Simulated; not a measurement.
# Tb2Cs2I2Se6, r2SCAN: a self-consistent calculation at fixed positions

Program: an electronic-structure code (development build), plane waves with its own PAW datasets. The cell is a known structure type with other elements put in, at an estimated volume. It was generated, and needn't be a real material.

## Input

Lengths are in Å, energies in eV and positions fractional. Keys for the starting density, mixing and convergence are left out.

```yaml
crystal:
  lattice:
    - [4.363204, 0.0, 0.0]
    - [2.181602, -8.073009, 0.0]
    - [0.0, 0.0, -11.375904]
  atoms:
    - { symbol: Tb, position: [0.0, 0.0, 0.0] }
    - { symbol: Tb, position: [0.0, 0.0, 0.5] }
    - { symbol: Cs, position: [0.74231, 0.51538, 0.75] }
    - { symbol: Cs, position: [0.25769, 0.48462, 0.25] }
    - { symbol: I, position: [0.45829, 0.08342, 0.75] }
    - { symbol: I, position: [0.54171, 0.91658, 0.25] }
    - { symbol: Se, position: [0.37863, 0.24274, 0.95287] }
    - { symbol: Se, position: [0.62137, 0.75726, 0.45287] }
    - { symbol: Se, position: [0.62137, 0.75726, 0.04713] }
    - { symbol: Se, position: [0.37863, 0.24274, 0.54713] }
    - { symbol: Se, position: [0.0596, 0.8808, 0.75] }
    - { symbol: Se, position: [0.9404, 0.1192, 0.25] }
kpoints:
  mp_grid: { grid: [4, 3, 2], shift: [0.0, 0.0, 0.0] }
magnetization:
  spin_polarized: false
scf:
  occupations: { method: fermi_dirac }
  lower_state_search: standard
hamiltonian:
  pseudopotentials: { kind: paw }
  xc: r2scan
basis:
  ecutwfc: 500
```

## Result

- Free energy: -79207.6824 eV per cell, -6600.6402 eV per atom (its zero depends on the PAW datasets)
- Energy extrapolated to zero smearing: -79207.4636 eV per cell
- Valence electrons: 186
- k-points at the start of the run: 14
- Spin: not polarised

Electrons near each atom are the smooth valence density's integral over a sphere (radii in Å: Tb 1.40, Cs 1.40, I 1.40, Se 1.40). The spheres may overlap, only waves up to 11 Å⁻¹ are summed, and the values aren't ionic charges.

| Atom | Electrons |
|---|---|
| Tb 1 | 16.69 |
| Tb 2 | 16.69 |
| Cs 3 | 6.67 |
| Cs 4 | 6.67 |
| I 5 | 15.13 |
| I 6 | 15.13 |
| Se 7 | 15.04 |
| Se 8 | 15.04 |
| Se 9 | 15.04 |
| Se 10 | 15.04 |
| Se 11 | 15.10 |
| Se 12 | 15.10 |

Long-wave Fourier components of the smooth valence density, as its integral over the cell times exp(-iG·r), in electrons:

| h k l | d, Å | Re | Im |
|---|---|---|---|
| 0 1 0 | 8.073 | 71.5 | 0.00 |
| 0 1 1 | 6.584 | 10.7 | 0.00 |
| 0 1 -1 | 6.584 | -10.7 | 0.00 |
| 0 0 2 | 5.688 | 9.60 | 0.00 |
| 0 1 2 | 4.650 | -0.14 | 0.00 |
| 0 1 -2 | 4.650 | -0.14 | 0.00 |
| 1 0 0 | 4.212 | -9.81 | 0.00 |
| 1 1 0 | 4.212 | -9.81 | 0.00 |
| 0 2 0 | 4.037 | -0.06 | 0.00 |
| 1 0 1 | 3.950 | 16.6 | 0.00 |
| 1 0 -1 | 3.950 | -16.6 | 0.00 |
| 1 1 1 | 3.950 | -16.6 | 0.00 |
| 1 1 -1 | 3.950 | 16.6 | 0.00 |
| 0 2 1 | 3.804 | -1.30 | 0.00 |

This state isn't known to be the ground state.
